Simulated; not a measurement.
# Ag4In2La2, a composed functional: a self-consistent calculation at fixed positions

Program: an electronic-structure code (development build), plane waves with its own PAW datasets. The cell is strained, with displaced atoms. It was generated, and needn't be a real material.

## Input

Lengths are in Å, energies in eV and positions fractional. Keys for the starting density, mixing and convergence are left out.

```yaml
crystal:
  lattice:
    - [-3.447399, 6.868747, 3.631072]
    - [3.44788, 0.044871, 3.541811]
    - [3.51935, 3.483649, -0.0266]
  atoms:
    - { symbol: Ag, position: [0.108839, 0.378306, 0.26607] }
    - { symbol: Ag, position: [0.622309, 0.925112, 0.243199] }
    - { symbol: Ag, position: [0.36703, 0.124381, 0.7618] }
    - { symbol: Ag, position: [0.869521, 0.616713, 0.765225] }
    - { symbol: In, position: [0.991641, 0.001398, 0.01641] }
    - { symbol: In, position: [0.49053, 0.505708, 0.017197] }
    - { symbol: La, position: [0.249384, 0.775016, 0.503256] }
    - { symbol: La, position: [0.76468, 0.257397, 0.496785] }
kpoints:
  mp_grid: { grid: [1, 3, 3], shift: [0, 0, 0] }
magnetization:
  spin_polarized: false
scf:
  occupations: { method: gaussian, width: 0.1176 }
hamiltonian:
  pseudopotentials: { kind: paw }
  xc: { preset: r2scan0, exx: 0.396 }
basis:
  ecutwfc: 500
```

## Result

The hybrid ran on the mesh above. Its free energy and density were then corrected to a 3×4×5 mesh, by adding the change that an r2SCAN run showed between the two meshes.

- Free energy: -54167.5722 eV per cell, -6770.9465 eV per atom (its zero depends on the PAW datasets)
- Valence electrons: 124
- k-points at the start of the run: 5
- Spin: not polarised

Electrons near each atom are the smooth valence density's integral over a sphere (radii in Å: Ag 1.40, In 1.40, La 1.40). The spheres may overlap, only waves up to 11 Å⁻¹ are summed, and the values aren't ionic charges.

| Atom | Electrons |
|---|---|
| Ag 1 | 18.26 |
| Ag 2 | 18.21 |
| Ag 3 | 18.21 |
| Ag 4 | 18.24 |
| In 5 | 11.55 |
| In 6 | 11.50 |
| La 7 | 8.22 |
| La 8 | 8.25 |

Long-wave Fourier components of the smooth valence density, as the integral over the cell of the density times exp(-iG·r), in electrons:

| h k l | d, Å | Re | Im |
|---|---|---|---|
| 1 0 0 | 8.096 | 2.11 | 0.82 |
| 0 1 0 | 4.250 | 2.82 | -4.02 |
| 0 1 1 | 4.210 | -2.53 | -1.17 |
| 1 0 1 | 4.200 | -0.57 | 0.99 |
| 0 0 1 | 4.091 | 8.51 | -2.02 |
| 1 1 1 | 4.051 | 10.7 | -0.11 |
| 2 0 0 | 4.048 | 7.92 | 3.38 |
| 1 -1 0 | 3.981 | 0.76 | -0.11 |
| 1 1 0 | 3.577 | -28.3 | 0.10 |
| 1 -1 -1 | 3.482 | -28.2 | -6.15 |
| 2 0 1 | 3.447 | -28.8 | -3.22 |
| 1 0 -1 | 3.274 | -2.92 | 1.96 |
| 2 1 1 | 3.229 | -2.99 | 3.37 |
| 2 -1 0 | 3.142 | -0.50 | -1.91 |

This state isn't known to be the ground state.
